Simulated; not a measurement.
# Ir4Mo2Si4, a composed functional: a self-consistent calculation at fixed positions

Program: an electronic-structure code (development build), plane waves with its own PAW datasets. The cell is a known structure type with other elements put in, at an estimated volume. It was generated, and needn't be a real material.

## Input

Lengths are in Å, energies in eV and positions fractional. Keys for the starting density, mixing and convergence are left out.

```yaml
crystal:
  lattice:
    - [3.834928, 0.0, 0.0]
    - [0.0, 3.834928, 0.0]
    - [0.0, 0.0, 9.154101]
  atoms:
    - { symbol: Ir, position: [0.75, 0.25, 0.0] }
    - { symbol: Ir, position: [0.25, 0.75, 0.0] }
    - { symbol: Ir, position: [0.25, 0.25, 0.626] }
    - { symbol: Ir, position: [0.75, 0.75, 0.374] }
    - { symbol: Mo, position: [0.25, 0.25, 0.252] }
    - { symbol: Mo, position: [0.75, 0.75, 0.748] }
    - { symbol: Si, position: [0.75, 0.25, 0.5] }
    - { symbol: Si, position: [0.25, 0.75, 0.5] }
    - { symbol: Si, position: [0.25, 0.25, 0.867] }
    - { symbol: Si, position: [0.75, 0.75, 0.133] }
kpoints:
  mp_grid: { grid: [5, 5, 2], shift: [0.5, 0.5, 0.0] }
magnetization:
  spin_polarized: false
scf:
  occupations: { method: fermi_dirac, width: 0.0114 }
  lower_state_search: "off"
hamiltonian:
  pseudopotentials: { kind: paw }
  xc: { exchange: r2scan, correlation: pbesol }
basis:
  ecutwfc: 500
```

## Result

- Free energy: -60362.9082 eV per cell, -6036.2908 eV per atom (its zero depends on the PAW datasets)
- Energy extrapolated to zero smearing: -60362.9072 eV per cell
- Valence electrons: 112
- k-points at the start of the run: 12
- Spin: not polarised

Electrons near each atom are the smooth valence density's integral over a sphere (radii in Å: Ir 1.40, Mo 1.40, Si 1.40). The spheres may overlap, only waves up to 11 Å⁻¹ are summed, and the values aren't ionic charges.

| Atom | Electrons |
|---|---|
| Ir 1 | 16.78 |
| Ir 2 | 16.78 |
| Ir 3 | 17.03 |
| Ir 4 | 17.03 |
| Mo 5 | 12.45 |
| Mo 6 | 12.45 |
| Si 7 | 4.86 |
| Si 8 | 4.86 |
| Si 9 | 5.03 |
| Si 10 | 5.03 |

Long-wave Fourier components of the smooth valence density, as its integral over the cell times exp(-iG·r), in electrons:

| h k l | d, Å | Re | Im |
|---|---|---|---|
| 0 0 1 | 9.154 | 6.86 | 0.00 |
| 0 0 2 | 4.577 | 9.42 | 0.00 |
| 0 1 1 | 3.537 | 0.97 | 0.00 |
| 0 1 -1 | 3.537 | -0.97 | 0.00 |
| 1 0 1 | 3.537 | 0.97 | 0.00 |
| 1 0 -1 | 3.537 | -0.97 | 0.00 |
| 0 0 3 | 3.051 | 31.4 | 0.00 |
| 0 1 2 | 2.939 | -17.2 | 0.00 |
| 0 1 -2 | 2.939 | 17.2 | 0.00 |
| 1 0 2 | 2.939 | -17.2 | 0.00 |
| 1 0 -2 | 2.939 | 17.2 | 0.00 |
| 1 1 0 | 2.712 | -13.8 | 0.00 |
| 1 -1 0 | 2.712 | 13.8 | 0.00 |
| 1 1 1 | 2.600 | 27.1 | 0.00 |

This state isn't known to be the ground state.
